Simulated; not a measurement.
# FeSr15S16, PBE: a self-consistent calculation at fixed positions

Program: an electronic-structure code (development build), plane waves with its own PAW datasets. The cell is a crystal's, with a point defect. It was generated, and needn't be a real material.

## Input

Lengths are in Å, energies in eV and positions fractional. Keys for the starting density, mixing and convergence are left out.

```yaml
crystal:
  lattice:
    - [-6.08811452, 6.08811452, 6.08811452]
    - [6.08811452, -6.08811452, 6.08811452]
    - [6.08811452, 6.08811452, -6.08811452]
  atoms:
    - { symbol: Fe, position: [0.0, 0.0, 0.0], spin: 4.0 }
    - { symbol: Sr, position: [0.0, 0.25, 0.75] }
    - { symbol: Sr, position: [0.0, 0.5, 0.5] }
    - { symbol: Sr, position: [0.0, 0.75, 0.25] }
    - { symbol: Sr, position: [0.25, 0.0, 0.75] }
    - { symbol: Sr, position: [0.25, 0.25, 0.5] }
    - { symbol: Sr, position: [0.25, 0.5, 0.25] }
    - { symbol: Sr, position: [0.25, 0.75, 0.0] }
    - { symbol: Sr, position: [0.5, 0.0, 0.5] }
    - { symbol: Sr, position: [0.5, 0.25, 0.25] }
    - { symbol: Sr, position: [0.5, 0.5, 0.0] }
    - { symbol: Sr, position: [0.5, 0.75, 0.75] }
    - { symbol: Sr, position: [0.75, 0.0, 0.25] }
    - { symbol: Sr, position: [0.75, 0.25, 0.0] }
    - { symbol: Sr, position: [0.75, 0.5, 0.75] }
    - { symbol: Sr, position: [0.75, 0.75, 0.5] }
    - { symbol: S, position: [0.5, 0.5, 0.5] }
    - { symbol: S, position: [0.5, 0.75, 0.25] }
    - { symbol: S, position: [0.5, 0.0, 0.0] }
    - { symbol: S, position: [0.5, 0.25, 0.75] }
    - { symbol: S, position: [0.75, 0.5, 0.25] }
    - { symbol: S, position: [0.75, 0.75, 0.0] }
    - { symbol: S, position: [0.75, 0.0, 0.75] }
    - { symbol: S, position: [0.75, 0.25, 0.5] }
    - { symbol: S, position: [0.0, 0.5, 0.0] }
    - { symbol: S, position: [0.0, 0.75, 0.75] }
    - { symbol: S, position: [0.0, 0.0, 0.5] }
    - { symbol: S, position: [0.0, 0.25, 0.25] }
    - { symbol: S, position: [0.25, 0.5, 0.75] }
    - { symbol: S, position: [0.25, 0.75, 0.5] }
    - { symbol: S, position: [0.25, 0.0, 0.25] }
    - { symbol: S, position: [0.25, 0.25, 0.0] }
kpoints:
  mp_grid: { grid: [2, 2, 2], shift: [0.0, 0.0, 0.0] }
magnetization:
  spin_polarized: true
scf:
  occupations: { method: fermi_dirac }
hamiltonian:
  pseudopotentials: { kind: paw }
  xc: pbe
basis:
  ecutwfc: 420
```

## Result

- Free energy: -72139.9451 eV per cell, -2254.3733 eV per atom (its zero depends on the PAW datasets)
- Energy extrapolated to zero smearing: -72139.8740 eV per cell
- Valence electrons: 262
- k-points at the start of the run: 8 (the crystal's symmetry wasn't imposed)
- Spin: collinear

Electrons near each atom are the smooth valence density's integral over a sphere (radii in Å: Fe 1.40, Sr 1.40, S 1.32). The spheres may overlap, only waves up to 11 Å⁻¹ are summed, and the values aren't ionic charges. The spin moments are the program's own, from other spheres that don't overlap.

| Atom | Electrons | Spin moment, μB |
|---|---|---|
| Fe 1 | 14.54 | 3.61 |
| Sr 2 | 8.02 | 0.00 |
| Sr 3 | 8.02 | 0.00 |
| Sr 4 | 8.02 | 0.00 |
| Sr 5 | 8.02 | 0.00 |
| Sr 6 | 8.02 | 0.00 |
| Sr 7 | 8.02 | 0.00 |
| Sr 8 | 8.02 | 0.00 |
| Sr 9 | 8.02 | 0.00 |
| Sr 10 | 8.02 | 0.00 |
| Sr 11 | 8.02 | 0.00 |
| Sr 12 | 8.02 | 0.00 |
| Sr 13 | 8.02 | 0.00 |
| Sr 14 | 8.02 | 0.00 |
| Sr 15 | 8.02 | 0.00 |
| Sr 16 | 8.02 | 0.00 |
| S 17 | 5.35 | 0.00 |
| S 18 | 5.35 | 0.00 |
| S 19 | 5.35 | 0.00 |
| S 20 | 5.35 | 0.00 |
| S 21 | 5.35 | 0.00 |
| S 22 | 5.30 | 0.04 |
| S 23 | 5.30 | 0.04 |
| S 24 | 5.35 | 0.00 |
| S 25 | 5.35 | 0.00 |
| S 26 | 5.30 | 0.04 |
| S 27 | 5.35 | 0.00 |
| S 28 | 5.30 | 0.04 |
| S 29 | 5.35 | 0.00 |
| S 30 | 5.35 | 0.00 |
| S 31 | 5.30 | 0.04 |
| S 32 | 5.30 | 0.04 |

Long-wave Fourier components of the smooth valence density, as its integral over the cell times exp(-iG·r), in electrons:

| h k l | d, Å | Re | Im |
|---|---|---|---|
| 0 0 1 | 8.610 | 6.32 | 0.00 |
| 0 1 0 | 8.610 | 6.32 | 0.00 |
| 0 1 -1 | 8.610 | 6.32 | 0.00 |
| 1 0 0 | 8.610 | 6.32 | 0.00 |
| 1 0 -1 | 8.610 | 6.32 | 0.00 |
| 1 -1 0 | 8.610 | 6.32 | 0.00 |
| 1 1 -1 | 6.088 | 6.45 | 0.00 |
| 1 -1 1 | 6.088 | 6.45 | 0.00 |
| 1 -1 -1 | 6.088 | 6.45 | 0.00 |
| 1 -2 1 | 4.971 | 6.65 | 0.00 |
| 0 1 1 | 4.971 | 6.65 | 0.00 |
| 0 1 -2 | 4.971 | 6.65 | 0.00 |
| 0 2 -1 | 4.971 | 6.65 | 0.00 |
| 1 0 1 | 4.971 | 6.64 | 0.00 |

This state isn't known to be the ground state.
